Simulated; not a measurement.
# Ir3Hf, a composed functional: a self-consistent calculation at fixed positions

Program: an electronic-structure code (development build), plane waves with its own PAW datasets. The cell is a known structure type with other elements put in, at an estimated volume. It was generated, and needn't be a real material.

## Input

Lengths are in Å, energies in eV and positions fractional. Keys for the starting density, mixing and convergence are left out.

```yaml
crystal:
  lattice:
    - [4.031144, 0.0, 0.0]
    - [0.0, 4.031144, 0.0]
    - [0.0, 0.0, 4.031144]
  atoms:
    - { symbol: Ir, position: [0.0, 0.5, 0.5] }
    - { symbol: Ir, position: [0.5, 0.0, 0.5] }
    - { symbol: Ir, position: [0.5, 0.5, 0.0] }
    - { symbol: Hf, position: [0.0, 0.0, 0.0] }
kpoints:
  mp_grid: { grid: [5, 5, 5], shift: [0.0, 0.0, 0.0] }
magnetization:
  spin_polarized: false
scf:
  occupations: { method: tetrahedron }
  lower_state_search: "off"
hamiltonian:
  pseudopotentials: { kind: paw }
  xc: { exchange: { rpbe: 0.18, rpw86: 0.82 }, correlation: lyp }
basis:
  ecutwfc: 420
```

## Result

- Free energy: -51733.4242 eV per cell, -12933.3561 eV per atom (its zero depends on the PAW datasets)
- Valence electrons: 77
- k-points at the start of the run: 10
- Spin: not polarised

Electrons near each atom are the smooth valence density's integral over a sphere (radii in Å: Ir 1.40, Hf 1.40). The spheres may overlap, only waves up to 11 Å⁻¹ are summed, and the values aren't ionic charges.

| Atom | Electrons |
|---|---|
| Ir 1 | 16.03 |
| Ir 2 | 16.03 |
| Ir 3 | 16.03 |
| Hf 4 | 24.17 |

Long-wave Fourier components of the smooth valence density, as its integral over the cell times exp(-iG·r), in electrons:

| h k l | d, Å | Re | Im |
|---|---|---|---|
| 0 0 1 | 4.031 | 7.91 | 0.00 |
| 0 1 0 | 4.031 | 7.91 | 0.00 |
| 1 0 0 | 4.031 | 7.91 | 0.00 |
| 0 1 1 | 2.850 | 7.33 | 0.00 |
| 0 1 -1 | 2.850 | 7.33 | 0.00 |
| 1 0 1 | 2.850 | 7.33 | 0.00 |
| 1 0 -1 | 2.850 | 7.33 | 0.00 |
| 1 1 0 | 2.850 | 7.33 | 0.00 |
| 1 -1 0 | 2.850 | 7.33 | 0.00 |
| 1 1 1 | 2.327 | 36.0 | 0.00 |
| 1 1 -1 | 2.327 | 36.0 | 0.00 |
| 1 -1 1 | 2.327 | 36.0 | 0.00 |
| 1 -1 -1 | 2.327 | 36.0 | 0.00 |
| 0 0 2 | 2.016 | 29.5 | 0.00 |

This state isn't known to be the ground state.
